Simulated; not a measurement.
# O4Ge2, r2SCAN: a self-consistent calculation at fixed positions

Program: an electronic-structure code (development build), plane waves with its own PAW datasets. The cell is a known structure type with other elements put in, at an estimated volume. It was generated, and needn't be a real material.

## Input

Lengths are in Å, energies in eV and positions fractional. Keys for the starting density, mixing and convergence are left out.

```yaml
crystal:
  lattice:
    - [4.424974, 0.0, 0.0]
    - [0.0, 4.424974, 0.0]
    - [0.0, 0.0, 2.977272]
  atoms:
    - { symbol: O, position: [0.3057, 0.3057, 0.0] }
    - { symbol: O, position: [0.1943, 0.8057, 0.5] }
    - { symbol: O, position: [0.6943, 0.6943, 0.0] }
    - { symbol: O, position: [0.8057, 0.1943, 0.5] }
    - { symbol: Ge, position: [0.0, 0.0, 0.0] }
    - { symbol: Ge, position: [0.5, 0.5, 0.5] }
kpoints:
  mp_grid: { grid: [4, 4, 6], shift: [0.5, 0.5, 0.0] }
magnetization:
  spin_polarized: false
scf:
  occupations: { method: fermi_dirac, width: 0.0423 }
  lower_state_search: "off"
hamiltonian:
  pseudopotentials: { kind: paw }
  xc: r2scan
basis:
  ecutwfc: 500
```

## Result

- Free energy: -10880.5056 eV per cell, -1813.4176 eV per atom (its zero depends on the PAW datasets)
- Energy extrapolated to zero smearing: -10880.5056 eV per cell
- Valence electrons: 52
- k-points at the start of the run: 12
- Spin: not polarised

Electrons near each atom are the smooth valence density's integral over a sphere (radii in Å: O 0.95, Ge 1.40). The spheres may overlap, only waves up to 11 Å⁻¹ are summed, and the values aren't ionic charges.

| Atom | Electrons |
|---|---|
| O 1 | 5.82 |
| O 2 | 5.82 |
| O 3 | 5.82 |
| O 4 | 5.82 |
| Ge 5 | 14.06 |
| Ge 6 | 14.06 |

Long-wave Fourier components of the smooth valence density, as its integral over the cell times exp(-iG·r), in electrons:

| h k l | d, Å | Re | Im |
|---|---|---|---|
| 1 1 0 | 3.129 | 21.4 | 0.00 |
| 1 -1 0 | 3.129 | 21.4 | 0.00 |
| 0 1 1 | 2.470 | 11.6 | 0.00 |
| 0 1 -1 | 2.470 | 11.6 | 0.00 |
| 1 0 1 | 2.470 | 11.6 | 0.00 |
| 1 0 -1 | 2.470 | 11.6 | 0.00 |
| 0 2 0 | 2.212 | 5.31 | 0.00 |
| 2 0 0 | 2.212 | 5.31 | 0.00 |
| 1 1 1 | 2.157 | -12.0 | 0.00 |
| 1 1 -1 | 2.157 | -12.0 | 0.00 |
| 1 -1 1 | 2.157 | 12.0 | 0.00 |
| 1 -1 -1 | 2.157 | 12.0 | 0.00 |
| 1 2 0 | 1.979 | 7.31 | 0.00 |
| 1 -2 0 | 1.979 | -7.31 | 0.00 |

This state isn't known to be the ground state.
